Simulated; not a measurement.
# Ge4Fe6LiGa, r2SCAN: a self-consistent calculation at fixed positions

Program: an electronic-structure code (development build), plane waves with its own PAW datasets. The cell is a crystal's, with a point defect. It was generated, and needn't be a real material.

## Input

Lengths are in Å, energies in eV and positions fractional. Keys for the starting density, mixing and convergence are left out.

```yaml
crystal:
  lattice:
    - [-0.033018, 5.257598, -0.025224]
    - [4.561911, -2.657396, 0.050519]
    - [2.969713, 0.013723, -6.617501]
  atoms:
    - { symbol: Ge, position: [0.334544, 0.670164, 0.499484] }
    - { symbol: Ge, position: [0.659228, 0.330866, 0.499383] }
    - { symbol: Ge, position: [0.130925, 0.248048, 0.880953] }
    - { symbol: Ge, position: [0.86386, 0.736213, 0.129319] }
    - { symbol: Fe, position: [0.404402, 0.807396, 0.187449] }
    - { symbol: Fe, position: [0.5979, 0.196742, 0.808645] }
    - { symbol: Li, position: [0.002146, 0.003404, 0.504472] }
    - { symbol: Fe, position: [0.603959, 0.725541, 0.812182] }
    - { symbol: Fe, position: [0.896098, 0.292151, 0.187165] }
    - { symbol: Fe, position: [0.388437, 0.289866, 0.188039] }
    - { symbol: Fe, position: [0.106441, 0.717555, 0.809217] }
    - { symbol: Ga, position: [0.696874, 0.764453, 0.371514] }
kpoints:
  mp_grid: { grid: [4, 4, 3], shift: [0.5, 0.0, 0.5] }
magnetization:
  spin_polarized: false
scf:
  occupations: { method: fermi_dirac, width: 0.0866 }
  lower_state_search: "off"
hamiltonian:
  pseudopotentials: { kind: paw }
  xc: r2scan
basis:
  ecutwfc: 500
```

## Result

- Free energy: -48103.2716 eV per cell, -4008.6060 eV per atom (its zero depends on the PAW datasets)
- Energy extrapolated to zero smearing: -48102.9850 eV per cell
- Valence electrons: 168
- k-points at the start of the run: 24
- Spin: not polarised

Electrons near each atom are the smooth valence density's integral over a sphere (radii in Å: Ge 1.40, Fe 1.40, Li 1.40, Ga 1.40). The spheres may overlap, only waves up to 11 Å⁻¹ are summed, and the values aren't ionic charges.

| Atom | Electrons |
|---|---|
| Ge 1 | 13.92 |
| Ge 2 | 13.64 |
| Ge 3 | 13.30 |
| Ge 4 | 13.82 |
| Fe 5 | 16.31 |
| Fe 6 | 15.94 |
| Li 7 | 3.51 |
| Fe 8 | 15.70 |
| Fe 9 | 15.96 |
| Fe 10 | 15.77 |
| Fe 11 | 15.66 |
| Ga 12 | 14.33 |

Long-wave Fourier components of the smooth valence density, as its integral over the cell times exp(-iG·r), in electrons:

| h k l | d, Å | Re | Im |
|---|---|---|---|
| 0 0 1 | 6.642 | 15.1 | -8.98 |
| 1 -1 0 | 4.476 | -5.23 | 4.60 |
| 1 0 0 | 4.414 | -20.0 | 9.70 |
| 0 1 1 | 4.414 | 5.13 | -5.96 |
| 0 1 0 | 4.162 | -11.1 | 10.8 |
| 1 -1 -1 | 4.131 | -0.57 | 5.65 |
| 1 0 1 | 4.120 | 19.0 | -4.98 |
| 1 -1 1 | 3.399 | 11.0 | -9.03 |
| 1 0 -1 | 3.351 | 9.04 | -8.36 |
| 0 1 2 | 3.329 | -12.9 | 0.83 |
| 0 0 2 | 3.321 | -30.2 | 8.84 |
| 0 1 -1 | 3.022 | 6.74 | -8.25 |
| 1 0 2 | 2.990 | 1.91 | -4.33 |
| 1 -1 -2 | 2.980 | 14.7 | -8.37 |

This state isn't known to be the ground state.
